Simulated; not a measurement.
# Cd2Ge2Li4S8, a composed functional: a self-consistent calculation at fixed positions

Program: an electronic-structure code (development build), plane waves with its own PAW datasets. The cell matches entry 4302973 of the Crystallography Open Database, at 0.993 times its volume per atom.

## Input

Lengths are in Å, energies in eV and positions fractional. Keys for the starting density, mixing and convergence are left out.

```yaml
crystal:
  lattice:
    - [7.718899, 0.0, 0.0]
    - [0.0, 6.833421, 0.0]
    - [0.0, 0.0, 6.353571]
  atoms:
    - { symbol: Cd, position: [0.0, 0.85255, 0.37172] }
    - { symbol: Cd, position: [0.5, 0.14745, 0.87172] }
    - { symbol: Ge, position: [0.5, 0.82613, 0.37507] }
    - { symbol: Ge, position: [0.0, 0.17387, 0.87507] }
    - { symbol: Li, position: [0.7546, 0.6689, 0.877] }
    - { symbol: Li, position: [0.7454, 0.3311, 0.377] }
    - { symbol: Li, position: [0.2454, 0.6689, 0.877] }
    - { symbol: Li, position: [0.2546, 0.3311, 0.377] }
    - { symbol: S, position: [0.0, 0.86589, 0.77174] }
    - { symbol: S, position: [0.5, 0.13411, 0.27174] }
    - { symbol: S, position: [0.72929, 0.66872, 0.25376] }
    - { symbol: S, position: [0.77071, 0.33128, 0.75376] }
    - { symbol: S, position: [0.27071, 0.66872, 0.25376] }
    - { symbol: S, position: [0.22929, 0.33128, 0.75376] }
    - { symbol: S, position: [0.5, 0.80719, 0.72108] }
    - { symbol: S, position: [0.0, 0.19281, 0.22108] }
kpoints:
  mp_grid: { grid: [3, 3, 3], shift: [0.0, 0.0, 0.5] }
magnetization:
  spin_polarized: false
scf:
  occupations: { method: cold, width: 0.0222 }
  lower_state_search: "off"
hamiltonian:
  pseudopotentials: { kind: paw }
  xc: { exchange: r2scan, correlation: pbesol }
basis:
  ecutwfc: 500
```

## Result

- Free energy: -33278.4699 eV per cell, -2079.9044 eV per atom (its zero depends on the PAW datasets)
- Energy extrapolated to zero smearing: -33278.4699 eV per cell
- Valence electrons: 128
- k-points at the start of the run: 8
- Spin: not polarised

Electrons near each atom are the smooth valence density's integral over a sphere (radii in Å: Cd 1.40, Ge 1.40, Li 1.40, S 1.32). The spheres may overlap, only waves up to 11 Å⁻¹ are summed, and the values aren't ionic charges.

| Atom | Electrons |
|---|---|
| Cd 1 | 18.70 |
| Cd 2 | 18.70 |
| Ge 3 | 13.41 |
| Ge 4 | 13.41 |
| Li 5 | 2.89 |
| Li 6 | 2.89 |
| Li 7 | 2.89 |
| Li 8 | 2.89 |
| S 9 | 5.47 |
| S 10 | 5.47 |
| S 11 | 5.46 |
| S 12 | 5.46 |
| S 13 | 5.46 |
| S 14 | 5.46 |
| S 15 | 5.49 |
| S 16 | 5.49 |

Long-wave Fourier components of the smooth valence density, as its integral over the cell times exp(-iG·r), in electrons:

| h k l | d, Å | Re | Im |
|---|---|---|---|
| 0 1 0 | 6.833 | 28.9 | 0.00 |
| 1 1 0 | 5.117 | 0.00 | 2.60 |
| 1 -1 0 | 5.117 | 0.00 | -2.60 |
| 1 0 1 | 4.905 | -3.67 | -5.18 |
| 1 0 -1 | 4.905 | -3.67 | 5.18 |
| 0 1 1 | 4.653 | 28.6 | -28.0 |
| 0 1 -1 | 4.653 | -28.6 | -28.0 |
| 1 1 1 | 3.985 | -4.77 | -5.14 |
| 1 1 -1 | 3.985 | -4.77 | 5.14 |
| 1 -1 1 | 3.985 | -4.77 | -5.14 |
| 1 -1 -1 | 3.985 | -4.77 | 5.14 |
| 2 0 0 | 3.859 | 44.0 | 0.00 |
| 0 2 0 | 3.417 | -36.5 | 0.00 |
| 2 1 0 | 3.361 | 43.0 | 0.00 |

This state isn't known to be the ground state.
